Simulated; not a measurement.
# RuAuMg, r2SCAN: a self-consistent calculation at fixed positions

Program: an electronic-structure code (development build), plane waves with its own PAW datasets. The cell is a known structure type with other elements put in, then strained and with its atoms displaced. It was generated, and needn't be a real material.

## Input

Lengths are in Å, energies in eV and positions fractional. Keys for the starting density, mixing and convergence are left out.

```yaml
crystal:
  lattice:
    - [0.020032, 2.888781, 2.904729]
    - [2.917872, -0.003052, 2.927813]
    - [2.898942, 2.892935, 0.015877]
  atoms:
    - { symbol: Ru, position: [0.998832, 0.996798, 0.060111] }
    - { symbol: Au, position: [0.250002, 0.292293, 0.243564] }
    - { symbol: Mg, position: [0.496657, 0.43611, 0.5376] }
kpoints:
  mp_grid: { grid: [5, 5, 5], shift: [0.0, 0.5, 0.0] }
magnetization:
  spin_polarized: false
scf:
  occupations: { method: fermi_dirac, width: 0.0311 }
  lower_state_search: "off"
hamiltonian:
  pseudopotentials: { kind: paw }
  xc: r2scan
basis:
  ecutwfc: 500
```

## Result

- Free energy: -20977.9791 eV per cell, -6992.6597 eV per atom (its zero depends on the PAW datasets)
- Energy extrapolated to zero smearing: -20977.9694 eV per cell
- Valence electrons: 45
- k-points at the start of the run: 63
- Spin: not polarised

Electrons near each atom are the smooth valence density's integral over a sphere (radii in Å: Ru 1.40, Au 1.40, Mg 1.40). The spheres may overlap, only waves up to 11 Å⁻¹ are summed, and the values aren't ionic charges.

| Atom | Electrons |
|---|---|
| Ru 1 | 15.41 |
| Au 2 | 18.51 |
| Mg 3 | 9.66 |

Long-wave Fourier components of the smooth valence density, as its integral over the cell times exp(-iG·r), in electrons:

| h k l | d, Å | Re | Im |
|---|---|---|---|
| 0 1 0 | 3.365 | 0.40 | -15.1 |
| 1 1 1 | 3.361 | 5.53 | 7.39 |
| 0 0 1 | 3.337 | 3.11 | -14.9 |
| 1 0 0 | 3.330 | 3.12 | -12.8 |
| 1 1 0 | 2.908 | 4.82 | 6.15 |
| 0 1 1 | 2.898 | 4.61 | 0.40 |
| 1 0 1 | 2.892 | 4.23 | -5.36 |
| 1 2 1 | 2.067 | 17.2 | -2.25 |
| 0 1 -1 | 2.053 | 17.2 | 3.62 |
| 2 1 1 | 2.048 | 18.5 | -2.46 |
| 1 1 2 | 2.048 | 17.4 | -5.61 |
| 1 -1 0 | 2.047 | 18.5 | -0.33 |
| 1 0 -1 | 2.039 | 18.3 | 3.42 |
| 1 2 0 | 1.760 | 3.85 | 1.02 |

This state isn't known to be the ground state.
